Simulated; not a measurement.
# C3NOBr7, PBE: a self-consistent calculation at fixed positions

Program: an electronic-structure code (development build), plane waves with its own PAW datasets. The system is an isolated atom, molecule or cluster in a periodic box.

## Input

Lengths are in Å, energies in eV and positions fractional. Keys for the starting density, mixing and convergence are left out.

```yaml
crystal:
  lattice:
    - [13.632011, 0.0, 0.0]
    - [0.0, 13.617835, 0.0]
    - [0.0, 0.0, 12.980399]
  atoms:
    - { symbol: C, position: [0.542220742, 0.614950382, 0.473818202] }
    - { symbol: C, position: [0.551345662, 0.507262768, 0.478528685] }
    - { symbol: C, position: [0.544119807, 0.457500709, 0.585389283] }
    - { symbol: "N", position: [0.473054747, 0.441525583, 0.633801122] }
    - { symbol: O, position: [0.377157853, 0.447909679, 0.609636334] }
    - { symbol: Br, position: [0.422138999, 0.659776505, 0.545331812] }
    - { symbol: Br, position: [0.653366601, 0.676416862, 0.556355305] }
    - { symbol: Br, position: [0.548629331, 0.673757194, 0.339473543] }
    - { symbol: Br, position: [0.448983493, 0.446702902, 0.394203644] }
    - { symbol: Br, position: [0.676753355, 0.465957691, 0.409315694] }
    - { symbol: Br, position: [0.670898071, 0.429422324, 0.660526457] }
    - { symbol: Br, position: [0.323246645, 0.323583138, 0.634019792] }
kpoints:
  mp_grid: { grid: [1, 1, 1], shift: [0.0, 0.0, 0.0] }
magnetization:
  spin_polarized: false
scf:
  occupations: { method: fixed }
  lower_state_search: "off"
hamiltonian:
  pseudopotentials: { kind: paw }
  xc: pbe
basis:
  ecutwfc: 420
```

## Result

- Free energy: -21179.0090 eV per cell, -1764.9174 eV per atom (its zero depends on the PAW datasets)
- Valence electrons: 72
- k-points at the start of the run: 1
- Spin: not polarised

Electrons near each atom are the smooth valence density's integral over a sphere (radii in Å: C 1.06, N 1.02, O 0.95, Br 1.40). The spheres may overlap, only waves up to 11 Å⁻¹ are summed, and the values aren't ionic charges.

| Atom | Electrons |
|---|---|
| C 1 | 4.07 |
| C 2 | 4.26 |
| C 3 | 4.89 |
| N 4 | 5.80 |
| O 5 | 5.78 |
| Br 6 | 6.12 |
| Br 7 | 6.08 |
| Br 8 | 6.17 |
| Br 9 | 6.16 |
| Br 10 | 6.11 |
| Br 11 | 6.07 |
| Br 12 | 6.11 |

Long-wave Fourier components of the smooth valence density, as the integral over the cell of the density times exp(-iG·r), in electrons:

| h k l | d, Å | Re | Im |
|---|---|---|---|
| 1 0 0 | 13.632 | -51.8 | 6.60 |
| 0 1 0 | 13.618 | -52.2 | 3.14 |
| 0 0 1 | 12.980 | -53.7 | 9.66 |
| 1 1 0 | 9.634 | 30.1 | -11.7 |
| 1 -1 0 | 9.634 | 46.1 | -0.66 |
| 1 0 1 | 9.400 | 44.0 | -9.01 |
| 1 0 -1 | 9.400 | 34.2 | -0.81 |
| 0 1 1 | 9.396 | 48.4 | -11.8 |
| 0 1 -1 | 9.396 | 29.9 | 2.43 |
| 1 1 1 | 7.736 | -32.0 | 11.4 |
| 1 1 -1 | 7.736 | -14.2 | 7.97 |
| 1 -1 1 | 7.736 | -31.2 | 5.14 |
| 1 -1 -1 | 7.736 | -38.6 | -7.05 |
| 2 0 0 | 6.816 | 13.7 | -4.17 |

This state isn't known to be the ground state.
